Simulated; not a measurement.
# O6Cu3YBa2, r2SCAN with spin-orbit coupling: a self-consistent calculation at fixed positions

Program: an electronic-structure code (development build), plane waves with its own PAW datasets. The cell is a known structure type with other elements put in, at an estimated volume. It was generated, and needn't be a real material.

## Input

Lengths are in Å, energies in eV and positions fractional. Keys for the starting density, mixing and convergence are left out.

```yaml
crystal:
  lattice:
    - [3.893375, 0.0, 0.0]
    - [0.0, 3.893375, 0.0]
    - [0.0, 0.0, 12.0059]
  atoms:
    - { symbol: O, position: [0.0, 0.0, 0.1521] }
    - { symbol: O, position: [0.0, 0.0, 0.8479] }
    - { symbol: Cu, position: [0.0, 0.0, 0.3636] }
    - { symbol: Cu, position: [0.0, 0.0, 0.6364] }
    - { symbol: "Y", position: [0.5, 0.5, 0.5] }
    - { symbol: Ba, position: [0.5, 0.5, 0.1957] }
    - { symbol: Ba, position: [0.5, 0.5, 0.8043] }
    - { symbol: Cu, position: [0.0, 0.0, 0.0] }
    - { symbol: O, position: [0.0, 0.5, 0.3816] }
    - { symbol: O, position: [0.5, 0.0, 0.3816] }
    - { symbol: O, position: [0.0, 0.5, 0.6184] }
    - { symbol: O, position: [0.5, 0.0, 0.6184] }
kpoints:
  mp_grid: { grid: [5, 5, 2], shift: [0.0, 0.0, 0.5] }
magnetization:
  noncollinear: true
  spin_orbit: true
scf:
  occupations: { method: gaussian, width: 0.1967 }
hamiltonian:
  pseudopotentials: { kind: paw_fr }
  xc: r2scan
basis:
  ecutwfc: 500
```

## Result

- Free energy: -39066.8806 eV per cell, -3255.5734 eV per atom (its zero depends on the PAW datasets)
- Energy extrapolated to zero smearing: -39066.8648 eV per cell
- Valence electrons: 124
- k-points at the start of the run: 6
- Spin: spinor wavefunctions, with every site's spin moment under 0.01 μB

Electrons near each atom are the smooth valence density's integral over a sphere (radii in Å: O 0.95, Cu 1.40, Y 1.40, Ba 1.40). The spheres may overlap, only waves up to 11 Å⁻¹ are summed, and the values aren't ionic charges.

| Atom | Electrons |
|---|---|
| O 1 | 5.65 |
| O 2 | 5.65 |
| Cu 3 | 19.03 |
| Cu 4 | 19.03 |
| Y 5 | 8.87 |
| Ba 6 | 7.37 |
| Ba 7 | 7.37 |
| Cu 8 | 19.06 |
| O 9 | 5.71 |
| O 10 | 5.71 |
| O 11 | 5.71 |
| O 12 | 5.71 |

Long-wave Fourier components of the smooth valence density, as its integral over the cell times exp(-iG·r), in electrons:

| h k l | d, Å | Re | Im |
|---|---|---|---|
| 0 0 1 | 12.006 | -20.5 | 0.00 |
| 0 0 2 | 6.003 | 7.92 | 0.00 |
| 0 0 3 | 4.002 | 29.9 | 0.00 |
| 0 1 0 | 3.893 | 41.5 | 0.00 |
| 1 0 0 | 3.893 | 41.5 | 0.00 |
| 0 1 1 | 3.704 | 4.48 | 0.00 |
| 0 1 -1 | 3.704 | 4.48 | 0.00 |
| 1 0 1 | 3.704 | 4.48 | 0.00 |
| 1 0 -1 | 3.704 | 4.48 | 0.00 |
| 0 1 2 | 3.267 | 8.03 | 0.00 |
| 0 1 -2 | 3.267 | 8.03 | 0.00 |
| 1 0 2 | 3.267 | 8.03 | 0.00 |
| 1 0 -2 | 3.267 | 8.03 | 0.00 |
| 0 0 4 | 3.002 | -31.5 | 0.00 |

This state isn't known to be the ground state.
